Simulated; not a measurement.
# CdSb3In4, r2SCAN: a self-consistent calculation at fixed positions

Program: an electronic-structure code (development build), plane waves with its own PAW datasets. The cell is a crystal's, with a point defect. It was generated, and needn't be a real material.

## Input

Lengths are in Å, energies in eV and positions fractional. Keys for the starting density, mixing and convergence are left out.

```yaml
crystal:
  lattice:
    - [-6.455856, 3.233495, 3.254082]
    - [3.238204, -3.200032, 6.495254]
    - [3.260425, 3.273078, 0.025412]
  atoms:
    - { symbol: Cd, position: [0.114879, 0.196921, 0.572286] }
    - { symbol: Sb, position: [0.125631, 0.683687, 0.064391] }
    - { symbol: Sb, position: [0.632611, 0.938783, 0.889771] }
    - { symbol: Sb, position: [0.607577, 0.438714, 0.280304] }
    - { symbol: In, position: [0.005202, 0.010974, 0.976902] }
    - { symbol: In, position: [0.00322, 0.492398, 0.470213] }
    - { symbol: In, position: [0.552351, 0.767837, 0.229461] }
    - { symbol: In, position: [0.502662, 0.242163, 0.775796] }
kpoints:
  mp_grid: { grid: [3, 3, 4], shift: [0.5, 0.5, 0.0] }
magnetization:
  spin_polarized: false
scf:
  occupations: { method: fermi_dirac, width: 0.1053 }
  lower_state_search: "off"
hamiltonian:
  pseudopotentials: { kind: paw }
  xc: r2scan
basis:
  ecutwfc: 500
```

## Result

- Free energy: -50210.2201 eV per cell, -6276.2775 eV per atom (its zero depends on the PAW datasets)
- Energy extrapolated to zero smearing: -50210.1635 eV per cell
- Valence electrons: 117
- k-points at the start of the run: 19
- Spin: not polarised

Electrons near each atom are the smooth valence density's integral over a sphere (radii in Å: Cd 1.40, Sb 1.40, In 1.40). The spheres may overlap, only waves up to 11 Å⁻¹ are summed, and the values aren't ionic charges.

| Atom | Electrons |
|---|---|
| Cd 1 | 18.83 |
| Sb 2 | 13.10 |
| Sb 3 | 13.47 |
| Sb 4 | 13.18 |
| In 5 | 11.47 |
| In 6 | 11.49 |
| In 7 | 11.73 |
| In 8 | 11.48 |

Long-wave Fourier components of the smooth valence density, as its integral over the cell times exp(-iG·r), in electrons:

| h k l | d, Å | Re | Im |
|---|---|---|---|
| 0 1 0 | 7.822 | 2.44 | -6.60 |
| 1 0 0 | 7.489 | 4.46 | -0.10 |
| 1 -1 0 | 5.922 | 6.97 | 5.93 |
| 1 1 0 | 5.010 | -6.17 | -3.12 |
| 0 0 1 | 4.426 | 5.39 | -1.66 |
| 1 0 -1 | 4.403 | -16.6 | 2.57 |
| 1 -1 -1 | 3.933 | -4.46 | -4.36 |
| 0 1 -1 | 3.922 | -2.56 | 3.09 |
| 0 2 0 | 3.911 | -3.90 | -1.88 |
| 0 1 1 | 3.786 | 40.2 | 47.3 |
| 1 1 -1 | 3.747 | 29.0 | 39.0 |
| 2 0 0 | 3.744 | 36.8 | -52.8 |
| 1 -2 0 | 3.730 | 32.1 | 44.2 |
| 2 -1 0 | 3.619 | -1.45 | 4.19 |

This state isn't known to be the ground state.
